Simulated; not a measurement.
# Ge2Hf2O8, PBE: a self-consistent calculation at fixed positions

Program: an electronic-structure code (development build), plane waves with its own PAW datasets. The cell is strained, with displaced atoms. It was generated, and needn't be a real material.

## Input

Lengths are in Å, energies in eV and positions fractional. Keys for the starting density, mixing and convergence are left out.

```yaml
crystal:
  lattice:
    - [0.021411, 4.92994, -0.042333]
    - [4.919472, 0.021411, -0.015189]
    - [2.486838, 2.521374, -5.433904]
  atoms:
    - { symbol: Ge, position: [0.998022, 0.995525, 0.005021] }
    - { symbol: Ge, position: [0.758949, 0.2517, 0.497227] }
    - { symbol: Hf, position: [0.49132, 0.492808, 0.005795] }
    - { symbol: Hf, position: [0.236647, 0.751142, 0.504641] }
    - { symbol: O, position: [0.258201, 0.349794, 0.835302] }
    - { symbol: O, position: [0.098836, 0.166228, 0.335442] }
    - { symbol: O, position: [0.909928, 0.809419, 0.835172] }
    - { symbol: O, position: [0.553489, 0.502266, 0.340699] }
    - { symbol: O, position: [0.492374, 0.896157, 0.66465] }
    - { symbol: O, position: [0.655396, 0.085952, 0.168533] }
    - { symbol: O, position: [0.845598, 0.442546, 0.665049] }
    - { symbol: O, position: [0.185613, 0.745737, 0.16269] }
kpoints:
  mp_grid: { grid: [4, 4, 4], shift: [0.0, 0.0, 0.5] }
magnetization:
  spin_polarized: false
scf:
  occupations: { method: fermi_dirac }
  lower_state_search: "off"
hamiltonian:
  pseudopotentials: { kind: paw }
  xc: pbe
basis:
  ecutwfc: 420
```

## Result

- Free energy: -44582.5647 eV per cell, -3715.2137 eV per atom (its zero depends on the PAW datasets)
- Energy extrapolated to zero smearing: -44582.5647 eV per cell
- Valence electrons: 128
- k-points at the start of the run: 32
- Spin: not polarised

Electrons near each atom are the smooth valence density's integral over a sphere (radii in Å: Ge 1.40, Hf 1.40, O 0.95). The spheres may overlap, only waves up to 11 Å⁻¹ are summed, and the values aren't ionic charges.

| Atom | Electrons |
|---|---|
| Ge 1 | 14.47 |
| Ge 2 | 14.33 |
| Hf 3 | 23.97 |
| Hf 4 | 24.02 |
| O 5 | 5.76 |
| O 6 | 5.84 |
| O 7 | 5.76 |
| O 8 | 5.75 |
| O 9 | 5.74 |
| O 10 | 5.79 |
| O 11 | 5.77 |
| O 12 | 5.80 |

Long-wave Fourier components of the smooth valence density, as the integral over the cell of the density times exp(-iG·r), in electrons:

| h k l | d, Å | Re | Im |
|---|---|---|---|
| 0 0 1 | 5.404 | -0.23 | -0.64 |
| 1 0 1 | 4.514 | -10.8 | 8.98 |
| 0 1 1 | 4.488 | -10.6 | -9.89 |
| 0 1 0 | 4.467 | -9.81 | 9.13 |
| 1 0 0 | 4.456 | -6.97 | -10.8 |
| 1 1 1 | 3.497 | 0.47 | 0.44 |
| 1 -1 0 | 3.467 | 0.22 | -0.74 |
| 1 1 2 | 2.958 | 52.1 | 0.04 |
| 1 0 2 | 2.933 | -2.02 | -3.25 |
| 1 -1 1 | 2.929 | 52.4 | -0.30 |
| 0 1 2 | 2.915 | -0.84 | 2.40 |
| 1 1 0 | 2.914 | 51.1 | 3.06 |
| 1 -1 -1 | 2.908 | 50.4 | 2.15 |
| 0 1 -1 | 2.898 | -1.23 | -2.88 |

This state isn't known to be the ground state.
